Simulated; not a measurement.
# TmF3Rb, PBE +U: a self-consistent calculation at fixed positions

Program: an electronic-structure code (development build), plane waves with its own PAW datasets. The cell is a known structure type with other elements put in, at an estimated volume. It was generated, and needn't be a real material.

## Input

Lengths are in Å, energies in eV and positions fractional. Keys for the starting density, mixing and convergence are left out.

```yaml
crystal:
  lattice:
    - [4.70016044, 0.0, 0.0]
    - [0.0, 4.70016044, 0.0]
    - [0.0, 0.0, 4.70016044]
  atoms:
    - { symbol: Tm, position: [0.0, 0.0, 0.0], spin: 2.0 }
    - { symbol: F, position: [0.5, 0.0, 0.0] }
    - { symbol: F, position: [0.0, 0.5, 0.0] }
    - { symbol: F, position: [0.0, 0.0, 0.5] }
    - { symbol: Rb, position: [0.5, 0.5, 0.5] }
kpoints:
  mp_grid: { grid: [4, 4, 4], shift: [0.5, 0.5, 0.5] }
magnetization:
  spin_polarized: true
scf:
  occupations: { method: fermi_dirac, width: 0.0609 }
hamiltonian:
  pseudopotentials: { kind: paw }
  xc: pbe
  hubbard:
    sites: [{ species: Tm, l: f, u_eff: 3.02 }]
    projectors: all-electron-ortho-atomic
basis:
  ecutwfc: 420
```

## Result

- Free energy: -18611.8653 eV per cell, -3722.3731 eV per atom (its zero depends on the PAW datasets)
- Energy extrapolated to zero smearing: -18611.8511 eV per cell
- Valence electrons: 53
- k-points at the start of the run: 32 (the crystal's symmetry wasn't imposed)
- Spin: collinear
- Total spin moment of the cell: about 1.1 μB

Electrons near each atom are the smooth valence density's integral over a sphere (radii in Å: Tm 1.40, F 0.96, Rb 1.40). The spheres may overlap, only waves up to 11 Å⁻¹ are summed, and the values aren't ionic charges. The spin moments are the program's own, from other spheres that don't overlap.

| Atom | Electrons | Spin moment, μB |
|---|---|---|
| Tm 1 | 20.94 | 1.08 |
| F 2 | 6.68 | 0.00 |
| F 3 | 6.68 | 0.00 |
| F 4 | 6.68 | 0.00 |
| Rb 5 | 7.42 | 0.00 |

Eigenvalues of the Hubbard occupation matrices (spin up; spin down):

- Tm 1 4f: 1.00 1.00 1.00 1.00 1.00 1.00 1.00; 0.01 0.91 1.00 1.00 1.00 1.00 1.00

Long-wave Fourier components of the smooth valence density, as its integral over the cell times exp(-iG·r), in electrons:

| h k l | d, Å | Re | Im |
|---|---|---|---|
| 0 0 1 | 4.700 | 19.4 | 0.00 |
| 0 1 0 | 4.700 | 19.4 | 0.00 |
| 1 0 0 | 4.700 | 19.4 | 0.00 |
| 0 1 1 | 3.324 | 15.7 | 0.00 |
| 0 1 -1 | 3.324 | 15.7 | 0.00 |
| 1 0 1 | 3.324 | 15.7 | 0.00 |
| 1 0 -1 | 3.324 | 15.7 | 0.00 |
| 1 1 0 | 3.324 | 15.7 | 0.00 |
| 1 -1 0 | 3.324 | 15.7 | 0.00 |
| 1 1 1 | 2.714 | -4.26 | 0.00 |
| 1 1 -1 | 2.714 | -4.25 | 0.00 |
| 1 -1 1 | 2.714 | -4.25 | 0.00 |
| 1 -1 -1 | 2.714 | -4.24 | 0.00 |
| 0 0 2 | 2.350 | 30.5 | 0.00 |

This state isn't known to be the ground state. An open f shell has many self-consistent states, and a run often ends in a higher one.
